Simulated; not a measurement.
# Sc3Au3O2H2Li2, r2SCAN: a self-consistent calculation at fixed positions

Program: an electronic-structure code (development build), plane waves with its own PAW datasets. The cell is a stack of two films. It was generated, and needn't be a real material.

## Input

Lengths are in Å, energies in eV and positions fractional. Keys for the starting density, mixing and convergence are left out.

```yaml
crystal:
  lattice:
    - [3.764515, 0.038307, 0.006061]
    - [-0.034389, -3.446212, 0.019675]
    - [0.020722, -0.074936, 13.214298]
  atoms:
    - { symbol: Sc, position: [0.833164, 0.834736, 0.164256] }
    - { symbol: Sc, position: [0.884968, 0.828067, 0.38261] }
    - { symbol: Sc, position: [0.877731, 0.849702, 0.600346] }
    - { symbol: Au, position: [0.366655, 0.31095, 0.058825] }
    - { symbol: Au, position: [0.359422, 0.314671, 0.272979] }
    - { symbol: Au, position: [0.394289, 0.34015, 0.485506] }
    - { symbol: O, position: [0.692374, 0.487467, 0.765109] }
    - { symbol: O, position: [0.325445, 0.000123, 0.915587] }
    - { symbol: H, position: [0.931214, 0.492962, 0.760785] }
    - { symbol: H, position: [0.116963, 0.001829, 0.920167] }
    - { symbol: Li, position: [0.531421, 0.010557, 0.756673] }
    - { symbol: Li, position: [0.512977, 0.459051, 0.924416] }
kpoints:
  mp_grid: { grid: [5, 5, 2], shift: [0.5, 0.5, 0.0] }
magnetization:
  spin_polarized: false
scf:
  occupations: { method: gaussian, width: 0.2238 }
  lower_state_search: "off"
hamiltonian:
  pseudopotentials: { kind: paw }
  xc: r2scan
basis:
  ecutwfc: 500
```

## Result

- Free energy: -47494.0186 eV per cell, -3957.8349 eV per atom (its zero depends on the PAW datasets)
- Energy extrapolated to zero smearing: -47493.9334 eV per cell
- Valence electrons: 110
- k-points at the start of the run: 26
- Spin: not polarised

Electrons near each atom are the smooth valence density's integral over a sphere (radii in Å: Sc 1.40, Au 1.40, O 0.95, H 0.66, Li 1.40). The spheres may overlap, only waves up to 11 Å⁻¹ are summed, and the values aren't ionic charges.

| Atom | Electrons |
|---|---|
| Sc 1 | 9.51 |
| Sc 2 | 9.60 |
| Sc 3 | 9.44 |
| Au 4 | 18.08 |
| Au 5 | 18.04 |
| Au 6 | 18.01 |
| O 7 | 5.95 |
| O 8 | 6.09 |
| H 9 | 1.27 |
| H 10 | 1.69 |
| Li 11 | 3.78 |
| Li 12 | 5.00 |

Long-wave Fourier components of the smooth valence density, as its integral over the cell times exp(-iG·r), in electrons:

| h k l | d, Å | Re | Im |
|---|---|---|---|
| 0 0 1 | 13.214 | -5.55 | -22.2 |
| 0 0 2 | 6.607 | 8.16 | -2.29 |
| 0 0 3 | 4.404 | -3.94 | -2.70 |
| 1 0 0 | 3.764 | -21.8 | -12.4 |
| 1 0 1 | 3.623 | -18.6 | -3.74 |
| 1 0 -1 | 3.617 | 5.28 | -11.3 |
| 0 1 0 | 3.446 | -6.22 | -18.5 |
| 0 1 1 | 3.343 | -8.55 | -2.02 |
| 0 1 -1 | 3.325 | 12.0 | -8.05 |
| 0 0 4 | 3.303 | 11.4 | -8.08 |
| 1 0 2 | 3.275 | -0.85 | -17.8 |
| 1 0 -2 | 3.266 | -12.8 | -8.90 |
| 0 1 2 | 3.069 | 1.40 | -8.45 |
| 0 1 -2 | 3.041 | -2.60 | -7.19 |

This state isn't known to be the ground state.
